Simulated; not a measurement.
# TiF6ZrSnSrLi2S4, a composed functional: a self-consistent calculation at fixed positions

Program: an electronic-structure code (development build), plane waves with its own PAW datasets. The cell is a stack of two films. It was generated, and needn't be a real material.

## Input

Lengths are in Å, energies in eV and positions fractional. Keys for the starting density, mixing and convergence are left out.

```yaml
crystal:
  lattice:
    - [6.13509, 0.110419, -0.130623]
    - [-2.698451, 5.375336, 0.05662]
    - [-0.239025, -0.006017, 10.697208]
  atoms:
    - { symbol: Ti, position: [0.66501, 0.166151, 0.154812] }
    - { symbol: F, position: [0.871971, 0.031692, 0.043469] }
    - { symbol: F, position: [0.502322, 0.350687, 0.250267] }
    - { symbol: F, position: [0.32726, 0.00218, 0.040341] }
    - { symbol: F, position: [0.027801, 0.358254, 0.2377] }
    - { symbol: F, position: [0.501929, 0.82824, 0.25966] }
    - { symbol: F, position: [0.834768, 0.522465, 0.057545] }
    - { symbol: Zr, position: [0.343603, 0.522632, 0.358457] }
    - { symbol: Sn, position: [0.703573, 0.328823, 0.889475] }
    - { symbol: Sr, position: [0.438207, 0.651417, 0.629421] }
    - { symbol: Li, position: [0.815314, 0.299082, 0.506228] }
    - { symbol: Li, position: [0.09825, 0.990552, 0.757124] }
    - { symbol: S, position: [0.751404, 0.745948, 0.898497] }
    - { symbol: S, position: [0.136865, 0.353413, 0.864632] }
    - { symbol: S, position: [0.523152, 0.131681, 0.697468] }
    - { symbol: S, position: [0.92518, 0.704424, 0.563949] }
kpoints:
  mp_grid: { grid: [3, 4, 2], shift: [0.5, 0.5, 0.5] }
magnetization:
  spin_polarized: false
scf:
  occupations: { method: cold, width: 0.1887 }
  lower_state_search: "off"
hamiltonian:
  pseudopotentials: { kind: paw }
  xc: { exchange: r2scan, correlation: pbesol }
basis:
  ecutwfc: 500
```

## Result

- Free energy: -25239.4466 eV per cell, -1577.4654 eV per atom (its zero depends on the PAW datasets)
- Energy extrapolated to zero smearing: -25239.4472 eV per cell
- Valence electrons: 120
- k-points at the start of the run: 12
- Spin: not polarised

Electrons near each atom are the smooth valence density's integral over a sphere (radii in Å: Ti 1.40, F 0.96, Zr 1.40, Sn 1.40, Sr 1.40, Li 1.40, S 1.32). The spheres may overlap, only waves up to 11 Å⁻¹ are summed, and the values aren't ionic charges.

| Atom | Electrons |
|---|---|
| Ti 1 | 10.57 |
| F 2 | 6.66 |
| F 3 | 6.76 |
| F 4 | 6.63 |
| F 5 | 6.73 |
| F 6 | 6.78 |
| F 7 | 6.74 |
| Zr 8 | 9.99 |
| Sn 9 | 12.21 |
| Sr 10 | 8.07 |
| Li 11 | 2.55 |
| Li 12 | 2.74 |
| S 13 | 5.20 |
| S 14 | 5.18 |
| S 15 | 5.43 |
| S 16 | 5.21 |

Long-wave Fourier components of the smooth valence density, as its integral over the cell times exp(-iG·r), in electrons:

| h k l | d, Å | Re | Im |
|---|---|---|---|
| 0 0 1 | 10.690 | 21.9 | -11.1 |
| 1 0 0 | 5.529 | -16.2 | 17.1 |
| 0 1 0 | 5.423 | -11.7 | -16.0 |
| 0 0 2 | 5.345 | -6.58 | -5.16 |
| 1 -1 0 | 5.138 | -13.8 | 2.38 |
| 1 0 -1 | 4.992 | 9.67 | 12.6 |
| 0 1 1 | 4.836 | 5.13 | -14.6 |
| 0 1 -1 | 4.836 | 18.6 | -20.0 |
| 1 0 1 | 4.834 | 3.43 | 26.9 |
| 1 -1 -1 | 4.698 | -21.8 | -19.5 |
| 1 -1 1 | 4.566 | 2.70 | -7.33 |
| 1 0 -2 | 3.921 | 10.6 | 8.60 |
| 0 1 2 | 3.807 | 8.25 | -7.50 |
| 0 1 -2 | 3.807 | 0.59 | 24.5 |

This state isn't known to be the ground state.
